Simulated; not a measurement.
# Re2N2O8, PBE: a self-consistent calculation at fixed positions

Program: an electronic-structure code (development build), plane waves with its own PAW datasets. The cell is a known structure type with other elements put in, at an estimated volume. It was generated, and needn't be a real material.

## Input

Lengths are in Å, energies in eV and positions fractional. Keys for the starting density, mixing and convergence are left out.

```yaml
crystal:
  lattice:
    - [-3.135467, 3.135467, 2.763042]
    - [3.135467, -3.135467, 2.763042]
    - [3.135467, 3.135467, -2.763042]
  atoms:
    - { symbol: Re, position: [0.875, 0.125, 0.75] }
    - { symbol: Re, position: [0.125, 0.875, 0.25] }
    - { symbol: "N", position: [0.625, 0.375, 0.25] }
    - { symbol: "N", position: [0.375, 0.625, 0.75] }
    - { symbol: O, position: [0.2706, 0.1994, 0.0712] }
    - { symbol: O, position: [0.1994, 0.6282, 0.9288] }
    - { symbol: O, position: [0.6282, 0.1994, 0.4288] }
    - { symbol: O, position: [0.1994, 0.2706, 0.5712] }
    - { symbol: O, position: [0.7294, 0.8006, 0.9288] }
    - { symbol: O, position: [0.8006, 0.7294, 0.4288] }
    - { symbol: O, position: [0.3718, 0.8006, 0.5712] }
    - { symbol: O, position: [0.8006, 0.3718, 0.0712] }
kpoints:
  mp_grid: { grid: [4, 4, 4], shift: [0.5, 0.5, 0.5] }
magnetization:
  spin_polarized: false
scf:
  occupations: { method: methfessel_paxton, width: 0.132 }
  lower_state_search: "off"
hamiltonian:
  pseudopotentials: { kind: paw }
  xc: pbe
basis:
  ecutwfc: 420
```

## Result

- Free energy: -27018.7786 eV per cell, -2251.5649 eV per atom (its zero depends on the PAW datasets)
- Energy extrapolated to zero smearing: -27018.7770 eV per cell
- Valence electrons: 88
- k-points at the start of the run: 11
- Spin: not polarised

Electrons near each atom are the smooth valence density's integral over a sphere (radii in Å: Re 1.40, N 1.02, O 0.95). The spheres may overlap, only waves up to 11 Å⁻¹ are summed, and the values aren't ionic charges.

| Atom | Electrons |
|---|---|
| Re 1 | 14.00 |
| Re 2 | 14.00 |
| N 3 | 5.40 |
| N 4 | 5.40 |
| O 5 | 5.79 |
| O 6 | 5.79 |
| O 7 | 5.79 |
| O 8 | 5.79 |
| O 9 | 5.79 |
| O 10 | 5.79 |
| O 11 | 5.79 |
| O 12 | 5.79 |

Long-wave Fourier components of the smooth valence density, as its integral over the cell times exp(-iG·r), in electrons:

| h k l | d, Å | Re | Im |
|---|---|---|---|
| 1 0 0 | 4.146 | 7.69 | 0.00 |
| 0 1 0 | 4.146 | 7.69 | 0.00 |
| 0 1 -1 | 4.146 | -7.69 | 0.00 |
| 1 0 -1 | 4.146 | 7.69 | 0.00 |
| 1 -1 1 | 3.135 | -29.5 | 0.00 |
| 1 -1 -1 | 3.135 | 29.5 | 0.00 |
| 0 1 -2 | 2.501 | 3.49 | 0.00 |
| 1 0 1 | 2.501 | 3.49 | 0.00 |
| 0 1 1 | 2.501 | -3.49 | 0.00 |
| 1 0 -2 | 2.501 | 3.49 | 0.00 |
| 2 -1 0 | 2.501 | 3.49 | 0.00 |
| 1 -2 0 | 2.501 | 3.49 | 0.00 |
| 1 -2 1 | 2.501 | 3.49 | 0.00 |
| 2 -1 -1 | 2.501 | -3.49 | 0.00 |

This state isn't known to be the ground state.
